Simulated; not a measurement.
# Li4Si2O6, r2SCAN: a self-consistent calculation at fixed positions

Program: an electronic-structure code (development build), plane waves with its own PAW datasets. The cell is a slab in vacuum. It was generated, and needn't be a real material.

## Input

Lengths are in Å, energies in eV and positions fractional. Keys for the starting density, mixing and convergence are left out.

```yaml
crystal:
  lattice:
    - [4.653144, 0.0, 0.0]
    - [0.070819, 5.387296, 0.0]
    - [0.0, 0.0, 20.43564365]
  atoms:
    - { symbol: Li, position: [0.010941, 0.279, 0.50247346] }
    - { symbol: Li, position: [0.475356, 0.061921, 0.56991679] }
    - { symbol: Li, position: [0.982609, 0.772441, 0.56977612] }
    - { symbol: Li, position: [0.502281, 0.622439, 0.49939545] }
    - { symbol: Si, position: [0.513115, 0.084869, 0.42330756] }
    - { symbol: Si, position: [0.018223, 0.749763, 0.42193351] }
    - { symbol: O, position: [0.587621, 0.234136, 0.47567649] }
    - { symbol: O, position: [0.091952, 0.110772, 0.58406008] }
    - { symbol: O, position: [0.596719, 0.702031, 0.58391439] }
    - { symbol: O, position: [0.100243, 0.613069, 0.48729943] }
    - { symbol: O, position: [0.17273, 0.031573, 0.41593992] }
    - { symbol: O, position: [0.668425, 0.80293, 0.42117991] }
kpoints:
  mp_grid: { grid: [4, 4, 1], shift: [0.0, 0.0, 0.0] }
magnetization:
  spin_polarized: false
scf:
  occupations: { method: methfessel_paxton, width: 0.2198 }
  lower_state_search: "off"
hamiltonian:
  pseudopotentials: { kind: paw }
  xc: r2scan
efield:
  axis: 3
  dipole_correction: true
basis:
  ecutwfc: 500
```

## Result

- Free energy: -5511.7113 eV per cell, -459.3093 eV per atom (its zero depends on the PAW datasets)
- Energy extrapolated to zero smearing: -5511.6990 eV per cell
- Valence electrons: 56
- k-points at the start of the run: 10
- Spin: not polarised

Electrons near each atom are the smooth valence density's integral over a sphere (radii in Å: Li 1.40, Si 1.40, O 0.95). The spheres may overlap, only waves up to 11 Å⁻¹ are summed, and the values aren't ionic charges.

| Atom | Electrons |
|---|---|
| Li 1 | 3.45 |
| Li 2 | 3.23 |
| Li 3 | 3.51 |
| Li 4 | 3.77 |
| Si 5 | 7.22 |
| Si 6 | 6.00 |
| O 7 | 6.00 |
| O 8 | 5.48 |
| O 9 | 5.46 |
| O 10 | 5.88 |
| O 11 | 5.94 |
| O 12 | 5.95 |

Long-wave Fourier components of the smooth valence density, as its integral over the cell times exp(-iG·r), in electrons:

| h k l | d, Å | Re | Im |
|---|---|---|---|
| 0 0 1 | 20.436 | -50.6 | -2.14 |
| 0 0 2 | 10.218 | 36.4 | 3.66 |
| 0 0 3 | 6.812 | -18.0 | -4.39 |
| 0 1 0 | 5.387 | 8.54 | 6.05 |
| 0 1 1 | 5.209 | -6.19 | -6.78 |
| 0 1 -1 | 5.209 | -7.21 | -3.24 |
| 0 0 4 | 5.109 | 1.21 | 4.66 |
| 0 1 2 | 4.766 | 1.10 | 5.14 |
| 0 1 -2 | 4.766 | 2.52 | -0.57 |
| 1 0 0 | 4.653 | -0.15 | -0.67 |
| 1 0 1 | 4.537 | 0.10 | 0.95 |
| 1 0 -1 | 4.537 | 0.29 | 0.22 |
| 1 0 2 | 4.234 | -0.25 | -1.17 |
| 1 0 -2 | 4.234 | -0.30 | 0.42 |

This state isn't known to be the ground state.
